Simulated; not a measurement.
# In3Rh3Dy3, PBE: a self-consistent calculation at fixed positions

Program: an electronic-structure code (development build), plane waves with its own PAW datasets. The cell matches entry 1524355 of the Crystallography Open Database, at 1.026 times its volume per atom.

## Input

Lengths are in Å, energies in eV and positions fractional. Keys for the starting density, mixing and convergence are left out.

```yaml
crystal:
  lattice:
    - [7.533904, 0.0, 0.0]
    - [-3.766952, 6.524552, 0.0]
    - [0.0, 0.0, 3.914201]
  atoms:
    - { symbol: In, position: [0.245, 0.0, 0.0] }
    - { symbol: In, position: [0.755, 0.755, 0.0] }
    - { symbol: In, position: [0.0, 0.245, 0.0] }
    - { symbol: Rh, position: [0.0, 0.0, 0.5] }
    - { symbol: Rh, position: [0.3333, 0.6667, 0.0] }
    - { symbol: Rh, position: [0.6667, 0.3333, 0.0] }
    - { symbol: Dy, position: [0.585, 0.0, 0.5] }
    - { symbol: Dy, position: [0.415, 0.415, 0.5] }
    - { symbol: Dy, position: [0.0, 0.585, 0.5] }
kpoints:
  mp_grid: { grid: [3, 3, 5], shift: [0.0, 0.0, 0.0] }
magnetization:
  spin_polarized: false
scf:
  occupations: { method: fermi_dirac }
  lower_state_search: "off"
hamiltonian:
  pseudopotentials: { kind: paw }
  xc: pbe
basis:
  ecutwfc: 420
```

## Result

- Free energy: -67813.6950 eV per cell, -7534.8550 eV per atom (its zero depends on the PAW datasets)
- Energy extrapolated to zero smearing: -67812.5252 eV per cell
- Valence electrons: 150
- k-points at the start of the run: 12
- Spin: not polarised

Electrons near each atom are the smooth valence density's integral over a sphere (radii in Å: In 1.40, Rh 1.40, Dy 1.40). The spheres may overlap, only waves up to 11 Å⁻¹ are summed, and the values aren't ionic charges.

| Atom | Electrons |
|---|---|
| In 1 | 11.62 |
| In 2 | 11.62 |
| In 3 | 11.62 |
| Rh 4 | 16.43 |
| Rh 5 | 16.22 |
| Rh 6 | 16.22 |
| Dy 7 | 17.92 |
| Dy 8 | 17.92 |
| Dy 9 | 17.92 |

Long-wave Fourier components of the smooth valence density, as its integral over the cell times exp(-iG·r), in electrons:

| h k l | d, Å | Re | Im |
|---|---|---|---|
| 1 -1 0 | 6.525 | -0.76 | 0.00 |
| 0 1 0 | 6.525 | -0.75 | 0.00 |
| 1 0 0 | 6.525 | -0.75 | 0.00 |
| 0 0 1 | 3.914 | -4.06 | 0.00 |
| 1 -2 0 | 3.767 | 11.4 | 10.2 |
| 2 -1 0 | 3.767 | 11.4 | -10.2 |
| 1 1 0 | 3.767 | 11.4 | 10.2 |
| 1 -1 1 | 3.357 | -4.89 | 0.00 |
| 1 -1 -1 | 3.357 | -4.89 | 0.00 |
| 0 1 1 | 3.357 | -4.87 | 0.00 |
| 0 1 -1 | 3.357 | -4.87 | 0.00 |
| 1 0 1 | 3.357 | -4.87 | 0.00 |
| 1 0 -1 | 3.357 | -4.87 | 0.00 |
| 2 -2 0 | 3.262 | 18.2 | 0.00 |

This state isn't known to be the ground state.
